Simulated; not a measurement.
# Bi4Pt4, PBE: a self-consistent calculation at fixed positions

Program: an electronic-structure code (development build), plane waves with its own PAW datasets. The cell is a known structure type with other elements put in, then strained and with its atoms displaced. It was generated, and needn't be a real material.

## Input

Lengths are in Å, energies in eV and positions fractional. Keys for the starting density, mixing and convergence are left out.

```yaml
crystal:
  lattice:
    - [5.465392, 0.05873, 0.018995]
    - [0.047885, 4.46232, 0.118587]
    - [0.028797, 0.220496, 8.026472]
  atoms:
    - { symbol: Bi, position: [0.237598, 0.492674, 0.185395] }
    - { symbol: Bi, position: [0.771656, 0.497495, 0.820574] }
    - { symbol: Pt, position: [0.257522, 0.006539, 0.411555] }
    - { symbol: Pt, position: [0.743361, 0.007101, 0.589102] }
    - { symbol: Bi, position: [0.237643, 0.996598, 0.7485] }
    - { symbol: Bi, position: [0.736071, 0.011933, 0.246923] }
    - { symbol: Pt, position: [0.018344, 0.496102, 0.492658] }
    - { symbol: Pt, position: [0.48957, 0.498534, 0.500484] }
kpoints:
  mp_grid: { grid: [4, 4, 3], shift: [0.5, 0.5, 0.5] }
magnetization:
  spin_polarized: false
scf:
  occupations: { method: fermi_dirac }
  lower_state_search: "off"
hamiltonian:
  pseudopotentials: { kind: paw }
  xc: pbe
basis:
  ecutwfc: 420
```

## Result

- Free energy: -99678.5100 eV per cell, -12459.8137 eV per atom (its zero depends on the PAW datasets)
- Energy extrapolated to zero smearing: -99678.4218 eV per cell
- Valence electrons: 132
- k-points at the start of the run: 24
- Spin: not polarised

Electrons near each atom are the smooth valence density's integral over a sphere (radii in Å: Bi 1.40, Pt 1.40). The spheres may overlap, only waves up to 11 Å⁻¹ are summed, and the values aren't ionic charges.

| Atom | Electrons |
|---|---|
| Bi 1 | 12.85 |
| Bi 2 | 12.79 |
| Pt 3 | 17.20 |
| Pt 4 | 17.08 |
| Bi 5 | 12.75 |
| Bi 6 | 12.73 |
| Pt 7 | 17.14 |
| Pt 8 | 17.12 |

Long-wave Fourier components of the smooth valence density, as its integral over the cell times exp(-iG·r), in electrons:

| h k l | d, Å | Re | Im |
|---|---|---|---|
| 0 0 1 | 8.018 | -50.4 | -0.86 |
| 1 0 0 | 5.464 | 1.01 | -2.84 |
| 1 0 1 | 4.529 | -11.1 | 4.94 |
| 1 0 -1 | 4.502 | 15.3 | 1.55 |
| 0 1 0 | 4.457 | -0.15 | -2.94 |
| 0 0 2 | 4.009 | 4.89 | 1.03 |
| 0 1 1 | 3.988 | -5.42 | 1.96 |
| 0 1 -1 | 3.809 | -2.83 | 0.34 |
| 1 1 0 | 3.490 | -2.45 | 2.13 |
| 1 -1 0 | 3.418 | -3.60 | 2.34 |
| 1 1 1 | 3.256 | 20.1 | 0.13 |
| 1 0 2 | 3.242 | 6.70 | -0.14 |
| 1 0 -2 | 3.223 | -9.99 | -3.18 |
| 1 -1 -1 | 3.188 | -19.5 | -3.19 |

This state isn't known to be the ground state.
